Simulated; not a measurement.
# In2ZnF4, r2SCAN: a self-consistent calculation at fixed positions

Program: an electronic-structure code (development build), plane waves with its own PAW datasets. The cell is a known structure type with other elements put in, at an estimated volume. It was generated, and needn't be a real material.

## Input

Lengths are in Å, energies in eV and positions fractional. Keys for the starting density, mixing and convergence are left out.

```yaml
crystal:
  lattice:
    - [0.0, 4.969145, 0.0]
    - [4.969145, 0.0, 0.0]
    - [2.484572, 2.484572, -4.967521]
  atoms:
    - { symbol: In, position: [0.5, 0.5, 0.0] }
    - { symbol: In, position: [0.75, 0.25, 0.5] }
    - { symbol: Zn, position: [0.0, 0.0, 0.0] }
    - { symbol: F, position: [0.375, 0.375, 0.75] }
    - { symbol: F, position: [0.625, 0.125, 0.25] }
    - { symbol: F, position: [0.875, 0.875, 0.75] }
    - { symbol: F, position: [0.125, 0.625, 0.25] }
kpoints:
  mp_grid: { grid: [4, 4, 4], shift: [0.0, 0.0, 0.5] }
magnetization:
  spin_polarized: false
scf:
  occupations: { method: gaussian, width: 0.014 }
  lower_state_search: "off"
hamiltonian:
  pseudopotentials: { kind: paw }
  xc: r2scan
basis:
  ecutwfc: 500
```

## Result

- Free energy: -17787.4880 eV per cell, -2541.0697 eV per atom (its zero depends on the PAW datasets)
- Energy extrapolated to zero smearing: -17787.4873 eV per cell
- Valence electrons: 66
- k-points at the start of the run: 12
- Spin: not polarised

Electrons near each atom are the smooth valence density's integral over a sphere (radii in Å: In 1.40, Zn 1.40, F 0.96). The spheres may overlap, only waves up to 11 Å⁻¹ are summed, and the values aren't ionic charges.

| Atom | Electrons |
|---|---|
| In 1 | 11.48 |
| In 2 | 11.49 |
| Zn 3 | 11.04 |
| F 4 | 6.75 |
| F 5 | 6.75 |
| F 6 | 6.75 |
| F 7 | 6.75 |

Long-wave Fourier components of the smooth valence density, as its integral over the cell times exp(-iG·r), in electrons:

| h k l | d, Å | Re | Im |
|---|---|---|---|
| 0 0 1 | 4.968 | 10.1 | 0.00 |
| 0 1 0 | 4.444 | 0.15 | -9.65 |
| 0 1 1 | 4.444 | 0.15 | 9.65 |
| 1 0 0 | 4.444 | 0.15 | 9.65 |
| 1 0 1 | 4.444 | 0.15 | -9.65 |
| 1 1 1 | 3.514 | 8.96 | 0.00 |
| 1 -1 0 | 3.514 | 8.96 | 0.00 |
| 1 1 0 | 2.869 | 22.7 | 21.4 |
| 1 1 2 | 2.869 | 22.7 | -21.4 |
| 1 -1 1 | 2.869 | 22.7 | 21.4 |
| 1 -1 -1 | 2.869 | 22.7 | -21.4 |
| 0 1 2 | 2.756 | 1.02 | -6.92 |
| 0 1 -1 | 2.756 | 1.02 | 6.92 |
| 1 0 2 | 2.756 | 1.02 | 6.92 |

This state isn't known to be the ground state.
